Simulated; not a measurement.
# Fe4As4O12, PBE: a self-consistent calculation at fixed positions

Program: an electronic-structure code (development build), plane waves with its own PAW datasets. The cell is a known structure type with other elements put in, at an estimated volume. It was generated, and needn't be a real material.

## Input

Lengths are in Å, energies in eV and positions fractional. Keys for the starting density, mixing and convergence are left out.

```yaml
crystal:
  lattice:
    - [2.47963793, 4.29486078, 0.0]
    - [-2.47963892, 1.43162423, 5.02592502]
    - [4.95927685, -2.86323655, 5.02592502]
  atoms:
    - { symbol: Fe, position: [0.0, 0.0, 0.0], spin: 4.0 }
    - { symbol: Fe, position: [0.5, 0.5, 0.5], spin: 4.0 }
    - { symbol: Fe, position: [0.0, 0.0, 0.5], spin: 4.0 }
    - { symbol: Fe, position: [0.5, 0.5, 0.0], spin: 4.0 }
    - { symbol: As, position: [0.0, 0.5, 0.25] }
    - { symbol: As, position: [0.5, 0.0, 0.75] }
    - { symbol: As, position: [0.0, 0.5, 0.75] }
    - { symbol: As, position: [0.5, 0.0, 0.25] }
    - { symbol: O, position: [0.13975, 0.36025, 0.38975] }
    - { symbol: O, position: [0.63975, 0.86025, 0.88975] }
    - { symbol: O, position: [0.13975, 0.63975, 0.11025] }
    - { symbol: O, position: [0.63975, 0.13975, 0.61025] }
    - { symbol: O, position: [0.2205, 0.0, 0.75] }
    - { symbol: O, position: [0.7205, 0.5, 0.25] }
    - { symbol: O, position: [0.36025, 0.13975, 0.11025] }
    - { symbol: O, position: [0.86025, 0.63975, 0.61025] }
    - { symbol: O, position: [0.36025, 0.86025, 0.38975] }
    - { symbol: O, position: [0.86025, 0.36025, 0.88975] }
    - { symbol: O, position: [0.2795, 0.5, 0.75] }
    - { symbol: O, position: [0.7795, 0.0, 0.25] }
kpoints:
  mp_grid: { grid: [4, 3, 3], shift: [0.0, 0.0, 0.5] }
magnetization:
  spin_polarized: true
scf:
  occupations: { method: fermi_dirac }
hamiltonian:
  pseudopotentials: { kind: paw }
  xc: pbe
total_charge: -1
basis:
  ecutwfc: 420
```

## Result

- Free energy: -44086.7721 eV per cell, -2204.3386 eV per atom (its zero depends on the PAW datasets)
- Energy extrapolated to zero smearing: -44086.6065 eV per cell
- Valence electrons: 197
- k-points at the start of the run: 19 (the crystal's symmetry wasn't imposed)
- Spin: collinear
- Total spin moment of the cell: about 12.0 μB

Electrons near each atom are the smooth valence density's integral over a sphere (radii in Å: Fe 1.40, As 1.40, O 0.95). The spheres may overlap, only waves up to 11 Å⁻¹ are summed, and the values aren't ionic charges. The spin moments are the program's own, from other spheres that don't overlap.

| Atom | Electrons | Spin moment, μB |
|---|---|---|
| Fe 1 | 15.49 | 2.72 |
| Fe 2 | 15.49 | 2.73 |
| Fe 3 | 15.49 | 2.73 |
| Fe 4 | 15.49 | 2.72 |
| As 5 | 20.75 | 0.00 |
| As 6 | 20.75 | 0.00 |
| As 7 | 20.75 | 0.00 |
| As 8 | 20.75 | 0.00 |
| O 9 | 6.39 | 0.02 |
| O 10 | 6.39 | 0.02 |
| O 11 | 6.39 | 0.02 |
| O 12 | 6.39 | 0.02 |
| O 13 | 6.39 | 0.03 |
| O 14 | 6.39 | 0.03 |
| O 15 | 6.39 | 0.02 |
| O 16 | 6.39 | 0.02 |
| O 17 | 6.39 | 0.02 |
| O 18 | 6.39 | 0.02 |
| O 19 | 6.39 | 0.03 |
| O 20 | 6.39 | 0.03 |

Long-wave Fourier components of the smooth valence density, as its integral over the cell times exp(-iG·r), in electrons:

| h k l | d, Å | Re | Im |
|---|---|---|---|
| 1 1 0 | 3.732 | -6.07 | 0.00 |
| 0 0 2 | 3.732 | -6.03 | 0.00 |
| 1 -1 0 | 3.732 | -6.07 | 0.00 |
| 1 0 2 | 2.982 | -0.07 | 0.00 |
| 1 0 -2 | 2.982 | 0.07 | 0.00 |
| 0 2 1 | 2.845 | 0.11 | 0.00 |
| 0 2 0 | 2.833 | 93.6 | 0.00 |
| 1 1 2 | 2.833 | 93.6 | 0.00 |
| 1 -1 -2 | 2.833 | 93.6 | 0.00 |
| 0 2 2 | 2.513 | -41.7 | 0.00 |
| 0 2 -1 | 2.488 | 0.09 | 0.00 |
| 0 0 3 | 2.488 | -0.09 | 0.00 |
| 1 1 -2 | 2.480 | 55.1 | 0.00 |
| 2 0 0 | 2.480 | 55.0 | 0.00 |

This state isn't known to be the ground state.
